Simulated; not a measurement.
# Li4S2O8, PBE: a self-consistent calculation at fixed positions

Program: an electronic-structure code (development build), plane waves with its own PAW datasets. The cell is strained, with displaced atoms. It was generated, and needn't be a real material. It carries a charge of -1 e.

## Input

Lengths are in Å, energies in eV and positions fractional. Keys for the starting density, mixing and convergence are left out.

```yaml
crystal:
  lattice:
    - [2.699, 4.005966, 0.002858]
    - [2.694096, -4.002661, 0.002084]
    - [-0.005574, -0.000588, -6.086493]
  atoms:
    - { symbol: Li, position: [0.503012, 0.496758, 0.00523] }
    - { symbol: Li, position: [0.503982, 0.5081, 0.506538] }
    - { symbol: Li, position: [0.202108, 0.800317, 0.758766] }
    - { symbol: Li, position: [0.805536, 0.188697, 0.256842] }
    - { symbol: S, position: [0.841398, 0.151196, 0.746579] }
    - { symbol: S, position: [0.140278, 0.854338, 0.239005] }
    - { symbol: O, position: [0.253277, 0.75695, 0.44882] }
    - { symbol: O, position: [0.752637, 0.249186, 0.934569] }
    - { symbol: O, position: [0.744197, 0.239134, 0.552485] }
    - { symbol: O, position: [0.247147, 0.754336, 0.057103] }
    - { symbol: O, position: [0.7142, 0.793423, 0.757437] }
    - { symbol: O, position: [0.267208, 0.185344, 0.246884] }
    - { symbol: O, position: [0.805289, 0.73846, 0.249887] }
    - { symbol: O, position: [0.176821, 0.252573, 0.74037] }
kpoints:
  mp_grid: { grid: [4, 4, 3], shift: [0.5, 0.0, 0.0] }
magnetization:
  spin_polarized: false
scf:
  occupations: { method: gaussian, width: 0.0342 }
  lower_state_search: "off"
hamiltonian:
  pseudopotentials: { kind: paw }
  xc: pbe
total_charge: -1
basis:
  ecutwfc: 420
```

## Result

- Free energy: -7155.3892 eV per cell, -511.0992 eV per atom (its zero depends on the PAW datasets)
- Energy extrapolated to zero smearing: -7155.3892 eV per cell
- Valence electrons: 73
- k-points at the start of the run: 24
- Spin: not polarised

Electrons near each atom are the smooth valence density's integral over a sphere (radii in Å: Li 1.40, S 1.32, O 0.95). The spheres may overlap, only waves up to 11 Å⁻¹ are summed, and the values aren't ionic charges.

| Atom | Electrons |
|---|---|
| Li 1 | 3.32 |
| Li 2 | 3.34 |
| Li 3 | 3.46 |
| Li 4 | 3.38 |
| S 5 | 10.73 |
| S 6 | 10.48 |
| O 7 | 5.94 |
| O 8 | 6.17 |
| O 9 | 6.13 |
| O 10 | 6.15 |
| O 11 | 5.86 |
| O 12 | 5.99 |
| O 13 | 5.96 |
| O 14 | 5.95 |

Long-wave Fourier components of the smooth valence density, as the integral over the cell of the density times exp(-iG·r), in electrons:

| h k l | d, Å | Re | Im |
|---|---|---|---|
| 0 0 1 | 6.087 | -0.01 | 0.36 |
| 1 0 0 | 4.476 | 3.65 | 0.43 |
| 0 1 0 | 4.471 | 5.34 | 0.36 |
| 1 -1 0 | 4.004 | -3.29 | 0.15 |
| 1 0 -1 | 3.609 | 8.86 | 0.42 |
| 0 1 -1 | 3.606 | -8.53 | 1.29 |
| 1 0 1 | 3.603 | -8.16 | -0.55 |
| 0 1 1 | 3.601 | 8.20 | 0.21 |
| 1 -1 -1 | 3.346 | 11.9 | 0.14 |
| 1 -1 1 | 3.345 | -11.4 | -1.56 |
| 0 0 2 | 3.043 | -8.81 | -0.36 |
| 1 1 0 | 2.696 | 11.3 | -1.58 |
| 1 0 -2 | 2.518 | -6.49 | -0.38 |
| 0 1 -2 | 2.517 | -8.11 | 0.13 |

This state isn't known to be the ground state.
